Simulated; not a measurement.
# Ni5Ce, PBE: a self-consistent calculation at fixed positions

Program: an electronic-structure code (development build), plane waves with its own PAW datasets. The cell matches entry 1525104 of the Crystallography Open Database, at 0.984 times its volume per atom.

## Input

Lengths are in Å, energies in eV and positions fractional. Keys for the starting density, mixing and convergence are left out.

```yaml
crystal:
  lattice:
    - [4.83373849, 0.0, 0.0]
    - [-2.41686924, 4.18613688, 0.0]
    - [0.0, 0.0, 3.9744072]
  atoms:
    - { symbol: Ni, position: [0.5, 0.0, 0.5] }
    - { symbol: Ni, position: [0.5, 0.5, 0.5] }
    - { symbol: Ni, position: [0.0, 0.5, 0.5] }
    - { symbol: Ce, position: [0.0, 0.0, 0.0] }
    - { symbol: Ni, position: [0.3333, 0.6667, 0.0] }
    - { symbol: Ni, position: [0.6666, 0.3333, 0.0] }
kpoints:
  mp_grid: { grid: [4, 4, 5], shift: [0.0, 0.0, 0.0] }
magnetization:
  spin_polarized: true
scf:
  occupations: { method: fermi_dirac }
hamiltonian:
  pseudopotentials: { kind: paw }
  xc: pbe
basis:
  ecutwfc: 420
```

## Result

- Free energy: -35776.3516 eV per cell, -5962.7253 eV per atom (its zero depends on the PAW datasets)
- Energy extrapolated to zero smearing: -35776.2314 eV per cell
- Valence electrons: 102
- k-points at the start of the run: 21
- Spin: collinear, with every site's spin moment under 0.01 μB

Electrons near each atom are the smooth valence density's integral over a sphere (radii in Å: Ni 1.38, Ce 1.40). The spheres may overlap, only waves up to 11 Å⁻¹ are summed, and the values aren't ionic charges.

| Atom | Electrons |
|---|---|
| Ni 1 | 17.98 |
| Ni 2 | 17.98 |
| Ni 3 | 17.98 |
| Ce 4 | 9.43 |
| Ni 5 | 17.99 |
| Ni 6 | 17.99 |

Long-wave Fourier components of the smooth valence density, as its integral over the cell times exp(-iG·r), in electrons:

| h k l | d, Å | Re | Im |
|---|---|---|---|
| 1 0 0 | 4.186 | -23.8 | 0.00 |
| 1 -1 0 | 4.186 | -23.8 | 0.00 |
| 0 1 0 | 4.186 | -23.8 | 0.00 |
| 0 0 1 | 3.974 | -8.42 | 0.00 |
| 1 0 1 | 2.882 | 4.24 | 0.00 |
| 1 0 -1 | 2.882 | 4.24 | 0.00 |
| 1 -1 1 | 2.882 | 4.24 | 0.00 |
| 1 -1 -1 | 2.882 | 4.24 | 0.00 |
| 0 1 1 | 2.882 | 4.24 | 0.00 |
| 0 1 -1 | 2.882 | 4.24 | 0.00 |
| 2 -1 0 | 2.417 | 14.8 | 0.02 |
| 1 1 0 | 2.417 | 14.8 | 0.01 |
| 1 -2 0 | 2.417 | 14.8 | 0.01 |
| 2 0 0 | 2.093 | 23.4 | -0.01 |

This state isn't known to be the ground state. An open f shell has many self-consistent states, and a run often ends in a higher one.
